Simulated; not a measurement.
# Cd2Au2S4Cs2, a composed functional: a self-consistent calculation at fixed positions

Program: an electronic-structure code (development build), plane waves with its own PAW datasets. The cell is strained, with displaced atoms. It was generated, and needn't be a real material.

## Input

Lengths are in Å, energies in eV and positions fractional. Keys for the starting density, mixing and convergence are left out.

```yaml
crystal:
  lattice:
    - [6.833204, 0.026943, -0.004141]
    - [3.387841, -7.109759, 0.092508]
    - [0.003797, 0.081246, -6.034098]
  atoms:
    - { symbol: Cd, position: [0.772364, 0.987241, 0.499059] }
    - { symbol: Cd, position: [0.258424, 0.008146, 0.515416] }
    - { symbol: Au, position: [0.518643, 0.995644, 0.024122] }
    - { symbol: Au, position: [0.994529, 0.987778, 0.007071] }
    - { symbol: S, position: [0.606942, 0.782328, 0.722906] }
    - { symbol: S, position: [0.899202, 0.210519, 0.705948] }
    - { symbol: S, position: [0.38339, 0.22802, 0.288855] }
    - { symbol: S, position: [0.111308, 0.7871, 0.278295] }
    - { symbol: Cs, position: [0.243846, 0.519404, 0.774545] }
    - { symbol: Cs, position: [0.759016, 0.486743, 0.235804] }
kpoints:
  mp_grid: { grid: [3, 3, 3], shift: [0.0, 0.5, 0.5] }
magnetization:
  spin_polarized: false
scf:
  occupations: { method: fermi_dirac }
  lower_state_search: "off"
hamiltonian:
  pseudopotentials: { kind: paw }
  xc: { exchange: rpw86, correlation: pbe }
basis:
  ecutwfc: 420
```

## Result

- Free energy: -58185.1329 eV per cell, -5818.5133 eV per atom (its zero depends on the PAW datasets)
- Energy extrapolated to zero smearing: -58185.1329 eV per cell
- Valence electrons: 120
- k-points at the start of the run: 14
- Spin: not polarised

Electrons near each atom are the smooth valence density's integral over a sphere (radii in Å: Cd 1.40, Au 1.40, S 1.32, Cs 1.40). The spheres may overlap, only waves up to 11 Å⁻¹ are summed, and the values aren't ionic charges.

| Atom | Electrons |
|---|---|
| Cd 1 | 18.68 |
| Cd 2 | 18.69 |
| Au 3 | 17.94 |
| Au 4 | 17.95 |
| S 5 | 5.34 |
| S 6 | 5.34 |
| S 7 | 5.38 |
| S 8 | 5.49 |
| Cs 9 | 6.66 |
| Cs 10 | 6.66 |

Long-wave Fourier components of the smooth valence density, as its integral over the cell times exp(-iG·r), in electrons:

| h k l | d, Å | Re | Im |
|---|---|---|---|
| 0 1 0 | 7.121 | 61.3 | 2.55 |
| 1 0 0 | 6.180 | 2.50 | 1.88 |
| 1 1 0 | 6.142 | 0.10 | 3.21 |
| 0 0 1 | 6.032 | -5.03 | -1.75 |
| 0 1 -1 | 4.665 | -3.54 | 3.01 |
| 0 1 1 | 4.543 | -5.66 | 0.79 |
| 1 0 1 | 4.344 | 0.46 | 3.25 |
| 1 1 -1 | 4.327 | -1.37 | 1.79 |
| 1 0 -1 | 4.290 | -2.97 | 0.71 |
| 1 1 1 | 4.281 | 2.84 | 4.66 |
| 1 -1 0 | 3.913 | 2.87 | 1.38 |
| 1 2 0 | 3.884 | -3.63 | 3.66 |
| 0 2 0 | 3.561 | 51.2 | 3.66 |
| 2 1 0 | 3.417 | 17.2 | 3.92 |

This state isn't known to be the ground state.
